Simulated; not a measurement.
# PrBaFe2Hg5, a composed functional: a self-consistent calculation at fixed positions

Program: an electronic-structure code (development build), plane waves with its own PAW datasets. The cell is a known structure type with other elements put in, then strained and with its atoms displaced. It was generated, and needn't be a real material.

## Input

Lengths are in Å, energies in eV and positions fractional. Keys for the starting density, mixing and convergence are left out.

```yaml
crystal:
  lattice:
    - [4.839257, -0.002538, -0.000389]
    - [-0.002535, 4.833353, 0.000597]
    - [-0.00075, 0.001152, 9.329306]
  atoms:
    - { symbol: Pr, position: [0.999519, 0.997496, 0.489005] }
    - { symbol: Ba, position: [0.994823, 0.001348, 0.00187] }
    - { symbol: Fe, position: [0.495189, 0.459311, 0.262641] }
    - { symbol: Fe, position: [0.527548, 0.506301, 0.725871] }
    - { symbol: Hg, position: [0.492786, 0.482864, 0.002925] }
    - { symbol: Hg, position: [0.472575, 0.985775, 0.304819] }
    - { symbol: Hg, position: [0.477275, 0.989476, 0.666789] }
    - { symbol: Hg, position: [0.935532, 0.564078, 0.301549] }
    - { symbol: Hg, position: [0.054311, 0.505939, 0.705534] }
kpoints:
  mp_grid: { grid: [4, 4, 2], shift: [0.5, 0.5, 0.5] }
magnetization:
  spin_polarized: false
scf:
  occupations: { method: methfessel_paxton, width: 0.07 }
  lower_state_search: "off"
hamiltonian:
  pseudopotentials: { kind: paw }
  xc: { exchange: { b88: 0.52, rpbe: 0.48 }, correlation: pbe }
basis:
  ecutwfc: 420
```

## Result

- Free energy: -91098.9267 eV per cell, -10122.1030 eV per atom (its zero depends on the PAW datasets)
- Energy extrapolated to zero smearing: -91098.9275 eV per cell
- Valence electrons: 155
- k-points at the start of the run: 16
- Spin: not polarised

Electrons near each atom are the smooth valence density's integral over a sphere (radii in Å: Pr 1.40, Ba 1.40, Fe 1.40, Hg 1.40). The spheres may overlap, only waves up to 11 Å⁻¹ are summed, and the values aren't ionic charges.

| Atom | Electrons |
|---|---|
| Pr 1 | 10.53 |
| Ba 2 | 7.36 |
| Fe 3 | 16.11 |
| Fe 4 | 15.89 |
| Hg 5 | 18.75 |
| Hg 6 | 18.88 |
| Hg 7 | 18.82 |
| Hg 8 | 18.91 |
| Hg 9 | 18.83 |

Long-wave Fourier components of the smooth valence density, as its integral over the cell times exp(-iG·r), in electrons:

| h k l | d, Å | Re | Im |
|---|---|---|---|
| 0 0 1 | 9.329 | -14.7 | -2.56 |
| 1 0 0 | 4.839 | -30.9 | -2.73 |
| 0 1 0 | 4.833 | -27.4 | 4.96 |
| 0 0 2 | 4.665 | -43.3 | -3.99 |
| 1 0 -1 | 4.296 | -18.5 | -0.94 |
| 1 0 1 | 4.295 | -3.41 | 2.24 |
| 0 1 1 | 4.292 | -17.6 | -8.02 |
| 0 1 -1 | 4.291 | -21.1 | -1.59 |
| 1 -1 0 | 3.422 | -1.44 | -13.3 |
| 1 1 0 | 3.418 | -5.13 | 1.86 |
| 1 0 -2 | 3.359 | 21.7 | -6.61 |
| 1 0 2 | 3.358 | 11.4 | 7.09 |
| 0 1 2 | 3.357 | 22.0 | -5.27 |
| 0 1 -2 | 3.356 | 26.8 | -4.47 |

This state isn't known to be the ground state.
